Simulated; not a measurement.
# BaAlGaH, a composed functional: a self-consistent calculation at fixed positions

Program: an electronic-structure code (development build), plane waves with its own PAW datasets. The cell is a known structure type with other elements put in, then strained and with its atoms displaced. It was generated, and needn't be a real material.

## Input

Lengths are in Å, energies in eV and positions fractional. Keys for the starting density, mixing and convergence are left out.

```yaml
crystal:
  lattice:
    - [2.151725, 3.673181, -0.06532]
    - [-2.210301, 3.706999, -0.065684]
    - [0.000437, -0.090801, 5.274944]
  atoms:
    - { symbol: Ba, position: [0.998948, 0.950239, 0.005612] }
    - { symbol: Al, position: [0.670836, 0.682113, 0.563565] }
    - { symbol: Ga, position: [0.329378, 0.362043, 0.477956] }
    - { symbol: H, position: [0.644831, 0.692761, 0.878179] }
kpoints:
  mp_grid: { grid: [5, 5, 4], shift: [0.0, 0.0, 0.0] }
magnetization:
  spin_polarized: false
scf:
  occupations: { method: fermi_dirac, width: 0.0124 }
  lower_state_search: "off"
hamiltonian:
  pseudopotentials: { kind: paw }
  xc: { exchange: slater, correlation: lyp }
basis:
  ecutwfc: 420
```

## Result

- Free energy: -9899.6497 eV per cell, -2474.9124 eV per atom (its zero depends on the PAW datasets)
- Energy extrapolated to zero smearing: -9899.6482 eV per cell
- Valence electrons: 27
- k-points at the start of the run: 51
- Spin: not polarised

Electrons near each atom are the smooth valence density's integral over a sphere (radii in Å: Ba 1.40, Al 1.40, Ga 1.40, H 0.66). The spheres may overlap, only waves up to 11 Å⁻¹ are summed, and the values aren't ionic charges.

| Atom | Electrons |
|---|---|
| Ba 1 | 7.39 |
| Al 2 | 2.27 |
| Ga 3 | 12.12 |
| H 4 | 0.68 |

Long-wave Fourier components of the smooth valence density, as its integral over the cell times exp(-iG·r), in electrons:

| h k l | d, Å | Re | Im |
|---|---|---|---|
| 0 0 1 | 5.272 | -5.56 | -0.50 |
| 0 1 0 | 3.780 | -2.70 | -4.57 |
| 1 0 0 | 3.729 | -1.05 | -7.37 |
| 1 1 0 | 3.688 | -0.19 | 9.46 |
| 0 1 -1 | 3.098 | 11.1 | 7.66 |
| 1 1 -1 | 3.073 | 4.84 | -7.37 |
| 1 0 -1 | 3.070 | 9.52 | 7.92 |
| 0 1 1 | 3.047 | 7.61 | 8.47 |
| 1 0 1 | 3.019 | 5.95 | 8.04 |
| 1 1 1 | 2.974 | 8.14 | -7.49 |
| 0 0 2 | 2.636 | 10.8 | 2.61 |
| 1 1 -2 | 2.181 | 0.23 | 8.18 |
| 1 -1 0 | 2.181 | 8.98 | 1.21 |
| 0 1 -2 | 2.181 | -4.23 | -3.36 |

This state isn't known to be the ground state.
